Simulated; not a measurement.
# La4Mn2Br2O4, PBE +U: a self-consistent calculation at fixed positions

Program: an electronic-structure code (development build), plane waves with its own PAW datasets. The cell is a known structure type with other elements put in, at an estimated volume. It was generated, and needn't be a real material.

## Input

Lengths are in Å, energies in eV and positions fractional. Keys for the starting density, mixing and convergence are left out.

```yaml
crystal:
  lattice:
    - [0.0, 7.0852481, 0.0]
    - [4.09067311, 0.0, 0.0]
    - [-2.04533656, 1.18087096, 9.66229523]
  atoms:
    - { symbol: La, position: [0.12665, 0.62005, 0.2401] }
    - { symbol: La, position: [0.62665, 0.12005, 0.2401] }
    - { symbol: La, position: [0.37335, 0.87995, 0.7599] }
    - { symbol: La, position: [0.87335, 0.37995, 0.7599] }
    - { symbol: Mn, position: [0.25, 0.25, 0.5], spin: 4.5 }
    - { symbol: Mn, position: [0.75, 0.75, 0.5], spin: 4.5 }
    - { symbol: Br, position: [0.0, 0.0, 0.0] }
    - { symbol: Br, position: [0.5, 0.5, 0.0] }
    - { symbol: O, position: [0.282, 0.154, 0.308] }
    - { symbol: O, position: [0.782, 0.654, 0.308] }
    - { symbol: O, position: [0.218, 0.346, 0.692] }
    - { symbol: O, position: [0.718, 0.846, 0.692] }
kpoints:
  mp_grid: { grid: [3, 5, 2], shift: [0.5, 0.0, 0.0] }
magnetization:
  spin_polarized: true
scf:
  occupations: { method: fermi_dirac, width: 0.0357 }
hamiltonian:
  pseudopotentials: { kind: paw }
  xc: pbe
  hubbard:
    projectors: all-electron-ortho-atomic
    sites:
      - { species: Mn, l: d, u_eff: 2.75 }
      - { species: O, l: p, u_eff: 0.0 }
    v: [{ species: [Mn, O], l: [d, p], v: 1.47, r_cut: 2.226 }]
basis:
  ecutwfc: 420
```

## Result

- Free energy: -40646.6082 eV per cell, -3387.2173 eV per atom (its zero depends on the PAW datasets)
- Energy extrapolated to zero smearing: -40646.5911 eV per cell
- Valence electrons: 112
- k-points at the start of the run: 16
- Spin: collinear
- Total spin moment of the cell: about 6.8 μB

Electrons near each atom are the smooth valence density's integral over a sphere (radii in Å: La 1.40, Mn 1.40, Br 1.40, O 0.95). The spheres may overlap, only waves up to 11 Å⁻¹ are summed, and the values aren't ionic charges. The spin moments are the program's own, from other spheres that don't overlap.

| Atom | Electrons | Spin moment, μB |
|---|---|---|
| La 1 | 8.23 | -0.08 |
| La 2 | 8.23 | -0.08 |
| La 3 | 8.23 | -0.08 |
| La 4 | 8.23 | -0.08 |
| Mn 5 | 14.64 | 3.28 |
| Mn 6 | 14.64 | 3.28 |
| Br 7 | 6.12 | -0.02 |
| Br 8 | 6.12 | -0.02 |
| O 9 | 5.71 | 0.01 |
| O 10 | 5.71 | 0.01 |
| O 11 | 5.71 | 0.01 |
| O 12 | 5.71 | 0.01 |

Long-wave Fourier components of the smooth valence density, as its integral over the cell times exp(-iG·r), in electrons:

| h k l | d, Å | Re | Im |
|---|---|---|---|
| 0 0 1 | 9.662 | -22.0 | 0.00 |
| 0 0 2 | 4.831 | -8.73 | 0.00 |
| 1 1 0 | 3.517 | -33.4 | 0.00 |
| 1 -1 1 | 3.517 | -33.4 | 0.00 |
| 2 0 0 | 3.517 | -33.4 | 0.00 |
| 1 1 -1 | 3.441 | 22.9 | 0.00 |
| 1 -1 0 | 3.441 | 22.9 | 0.00 |
| 2 0 1 | 3.441 | 22.9 | 0.00 |
| 0 0 3 | 3.221 | -1.92 | 0.00 |
| 1 1 1 | 3.183 | 44.4 | 0.00 |
| 1 -1 2 | 3.183 | 44.4 | 0.00 |
| 2 0 -1 | 3.183 | 44.4 | 0.00 |
| 1 1 -2 | 3.023 | -8.76 | 0.00 |
| 1 -1 -1 | 3.023 | -8.75 | 0.00 |

This state isn't known to be the ground state.
